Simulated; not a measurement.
# Br8Pa2, PBE: a self-consistent calculation at fixed positions

Program: an electronic-structure code (development build), plane waves with its own PAW datasets. The cell is strained, with displaced atoms. It was generated, and needn't be a real material.

## Input

Lengths are in Å, energies in eV and positions fractional. Keys for the starting density, mixing and convergence are left out.

```yaml
crystal:
  lattice:
    - [-4.518748, 4.812564, 4.071394]
    - [4.627632, -4.461567, 3.8029]
    - [4.43137, 4.374188, -3.682152]
  atoms:
    - { symbol: Br, position: [0.366603, 0.776342, 0.556994] }
    - { symbol: Br, position: [0.780639, 0.760091, 0.414233] }
    - { symbol: Br, position: [0.733238, 0.756039, 0.950674] }
    - { symbol: Br, position: [0.820618, 0.359239, 0.083298] }
    - { symbol: Br, position: [0.626067, 0.195583, 0.455608] }
    - { symbol: Br, position: [0.203427, 0.625847, 0.939817] }
    - { symbol: Br, position: [0.270844, 0.164294, 0.037478] }
    - { symbol: Br, position: [0.213268, 0.242465, 0.54702] }
    - { symbol: Pa, position: [0.128937, 0.881473, 0.25281] }
    - { symbol: Pa, position: [0.873254, 0.156625, 0.738769] }
kpoints:
  mp_grid: { grid: [3, 3, 3], shift: [0.0, 0.5, 0.0] }
magnetization:
  spin_polarized: false
scf:
  occupations: { method: fermi_dirac }
  lower_state_search: "off"
hamiltonian:
  pseudopotentials: { kind: paw }
  xc: pbe
basis:
  ecutwfc: 420
```

## Result

- Free energy: -49574.3948 eV per cell, -4957.4395 eV per atom (its zero depends on the PAW datasets)
- Energy extrapolated to zero smearing: -49574.0847 eV per cell
- Valence electrons: 82
- k-points at the start of the run: 14
- Spin: not polarised

Electrons near each atom are the smooth valence density's integral over a sphere (radii in Å: Br 1.40, Pa 1.40). The spheres may overlap, only waves up to 11 Å⁻¹ are summed, and the values aren't ionic charges.

| Atom | Electrons |
|---|---|
| Br 1 | 6.06 |
| Br 2 | 6.10 |
| Br 3 | 6.07 |
| Br 4 | 6.10 |
| Br 5 | 6.19 |
| Br 6 | 6.12 |
| Br 7 | 6.07 |
| Br 8 | 6.16 |
| Pa 9 | 9.61 |
| Pa 10 | 9.63 |

Long-wave Fourier components of the smooth valence density, as its integral over the cell times exp(-iG·r), in electrons:

| h k l | d, Å | Re | Im |
|---|---|---|---|
| 1 -1 0 | 6.508 | -1.00 | -0.71 |
| 0 0 1 | 6.373 | -0.78 | -1.22 |
| 1 0 0 | 6.235 | 10.9 | -0.51 |
| 0 1 0 | 6.017 | 11.4 | -0.67 |
| 1 0 -1 | 5.850 | 12.0 | 0.50 |
| 0 1 -1 | 5.719 | -16.1 | 3.67 |
| 1 -1 1 | 4.579 | -20.0 | -4.24 |
| 1 -1 -1 | 4.527 | 19.2 | -0.52 |
| 1 1 -1 | 3.925 | -2.20 | -2.66 |
| 2 -1 0 | 3.752 | -3.50 | -0.21 |
| 1 0 1 | 3.741 | 1.61 | -1.01 |
| 0 1 1 | 3.678 | 0.52 | -0.59 |
| 2 -1 -1 | 3.649 | -2.00 | 1.26 |
| 1 -2 0 | 3.610 | 2.17 | -6.30 |

This state isn't known to be the ground state.
